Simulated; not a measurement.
# Ag8Ti4, PBE with spin-orbit coupling: a self-consistent calculation at fixed positions

Program: an electronic-structure code (development build), plane waves with its own PAW datasets. The cell is a known structure type with other elements put in, then strained and with its atoms displaced. It was generated, and needn't be a real material.

## Input

Lengths are in Å, energies in eV and positions fractional. Keys for the starting density, mixing and convergence are left out.

```yaml
crystal:
  lattice:
    - [-5.064522, -0.061571, -0.12962]
    - [2.751328, -0.001917, 8.578539]
    - [2.587343, 4.682554, 0.0475]
  atoms:
    - { symbol: Ag, position: [0.049036, 0.074832, 0.261044] }
    - { symbol: Ag, position: [0.193182, 0.409552, 0.242793] }
    - { symbol: Ag, position: [0.908347, 0.871548, 0.748695] }
    - { symbol: Ag, position: [0.807033, 0.578013, 0.763917] }
    - { symbol: Ag, position: [0.423986, 0.246033, 0.904294] }
    - { symbol: Ag, position: [0.753688, 0.249977, 0.583872] }
    - { symbol: Ag, position: [0.507586, 0.73944, 0.094917] }
    - { symbol: Ag, position: [0.187412, 0.738536, 0.425108] }
    - { symbol: Ti, position: [0.479871, 0.996851, 0.249197] }
    - { symbol: Ti, position: [0.737118, 0.509899, 0.243861] }
    - { symbol: Ti, position: [0.497972, 0.005411, 0.73433] }
    - { symbol: Ti, position: [0.280001, 0.50662, 0.745807] }
kpoints:
  mp_grid: { grid: [4, 2, 4], shift: [0.5, 0.0, 0.5] }
magnetization:
  noncollinear: true
  spin_orbit: true
scf:
  occupations: { method: fermi_dirac, width: 0.0196 }
hamiltonian:
  pseudopotentials: { kind: paw_fr }
  xc: pbe
basis:
  ecutwfc: 420
```

## Result

- Free energy: -70735.1594 eV per cell, -5894.5966 eV per atom (its zero depends on the PAW datasets)
- Energy extrapolated to zero smearing: -70735.1508 eV per cell
- Valence electrons: 200
- k-points at the start of the run: 16
- Spin: spinor wavefunctions, with every site's spin moment under 0.01 μB

Electrons near each atom are the smooth valence density's integral over a sphere (radii in Å: Ag 1.40, Ti 1.40). The spheres may overlap, only waves up to 11 Å⁻¹ are summed, and the values aren't ionic charges.

| Atom | Electrons |
|---|---|
| Ag 1 | 18.23 |
| Ag 2 | 18.17 |
| Ag 3 | 18.19 |
| Ag 4 | 18.33 |
| Ag 5 | 18.20 |
| Ag 6 | 18.27 |
| Ag 7 | 18.26 |
| Ag 8 | 18.35 |
| Ti 9 | 11.15 |
| Ti 10 | 11.30 |
| Ti 11 | 11.19 |
| Ti 12 | 11.29 |

Long-wave Fourier components of the smooth valence density, as its integral over the cell times exp(-iG·r), in electrons:

| h k l | d, Å | Re | Im |
|---|---|---|---|
| 0 1 0 | 8.505 | -4.56 | 4.53 |
| 0 0 1 | 4.651 | -1.52 | 0.81 |
| 1 -1 -1 | 4.386 | 1.88 | 3.54 |
| 1 -1 0 | 4.310 | -1.69 | -5.70 |
| 1 0 -1 | 4.297 | 5.32 | -0.08 |
| 0 2 0 | 4.253 | -1.15 | -3.06 |
| 1 0 0 | 4.210 | -5.14 | -2.58 |
| 0 1 -1 | 4.095 | -2.44 | 2.65 |
| 0 1 1 | 4.066 | -4.12 | -1.96 |
| 1 -2 -1 | 3.593 | 0.30 | 4.12 |
| 1 -2 0 | 3.561 | 4.24 | -1.07 |
| 1 1 -1 | 3.451 | 5.24 | 0.30 |
| 1 1 0 | 3.397 | -3.26 | 5.96 |
| 0 2 -1 | 3.152 | 2.93 | 7.29 |

This state isn't known to be the ground state.
